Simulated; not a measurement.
# Pd4Tb4, r2SCAN: a self-consistent calculation at fixed positions

Program: an electronic-structure code (development build), plane waves with its own PAW datasets. The cell is disordered. It was generated, and needn't be a real material.

## Input

Lengths are in Å, energies in eV and positions fractional. Keys for the starting density, mixing and convergence are left out.

```yaml
crystal:
  lattice:
    - [6.578452, -0.173221, 0.66782]
    - [1.186973, 4.979408, 1.794695]
    - [0.295244, -0.805734, 5.197404]
  atoms:
    - { symbol: Pd, position: [0.720964, 0.517087, 0.415377] }
    - { symbol: Pd, position: [0.428845, 0.365091, 0.302942] }
    - { symbol: Pd, position: [0.798113, 0.486571, 0.905841] }
    - { symbol: Pd, position: [0.910738, 0.099762, 0.600661] }
    - { symbol: Tb, position: [0.522749, 0.923035, 0.683712] }
    - { symbol: Tb, position: [0.751871, 0.987365, 0.124214] }
    - { symbol: Tb, position: [0.175798, 0.625796, 0.676866] }
    - { symbol: Tb, position: [0.174459, 0.135108, 0.099401] }
kpoints:
  mp_grid: { grid: [3, 4, 4], shift: [0.0, 0.5, 0.0] }
magnetization:
  spin_polarized: false
scf:
  occupations: { method: methfessel_paxton, width: 0.0179 }
hamiltonian:
  pseudopotentials: { kind: paw }
  xc: r2scan
basis:
  ecutwfc: 500
```

## Result

- Free energy: -67749.5833 eV per cell, -8468.6979 eV per atom (its zero depends on the PAW datasets)
- Energy extrapolated to zero smearing: -67749.5833 eV per cell
- Valence electrons: 148
- k-points at the start of the run: 24
- Spin: not polarised

Electrons near each atom are the smooth valence density's integral over a sphere (radii in Å: Pd 1.40, Tb 1.40). The spheres may overlap, only waves up to 11 Å⁻¹ are summed, and the values aren't ionic charges.

| Atom | Electrons |
|---|---|
| Pd 1 | 17.56 |
| Pd 2 | 17.45 |
| Pd 3 | 17.47 |
| Pd 4 | 17.51 |
| Tb 5 | 17.02 |
| Tb 6 | 17.03 |
| Tb 7 | 16.90 |
| Tb 8 | 16.93 |

Long-wave Fourier components of the smooth valence density, as the integral over the cell of the density times exp(-iG·r), in electrons:

| h k l | d, Å | Re | Im |
|---|---|---|---|
| 1 0 0 | 6.396 | -0.19 | 22.6 |
| 0 1 0 | 5.207 | 0.23 | -12.5 |
| 0 0 1 | 5.126 | -7.53 | 3.39 |
| 1 1 0 | 4.508 | 0.94 | -5.77 |
| 1 0 1 | 4.256 | 9.89 | 11.9 |
| 0 1 1 | 4.006 | -12.9 | -4.80 |
| 1 1 1 | 3.854 | -8.68 | -9.31 |
| 1 0 -1 | 3.785 | 6.86 | -11.8 |
| 1 -1 0 | 3.690 | 6.96 | 3.77 |
| 0 1 -1 | 3.379 | 31.3 | -8.25 |
| 2 0 0 | 3.198 | -23.2 | 0.51 |
| 1 -1 -1 | 3.069 | 18.3 | 33.0 |
| 1 1 -1 | 3.054 | -21.8 | -4.94 |
| 2 1 0 | 3.009 | 33.5 | -6.76 |

This state isn't known to be the ground state. Spin polarisation was switched off, and a magnetic state may lie much lower.
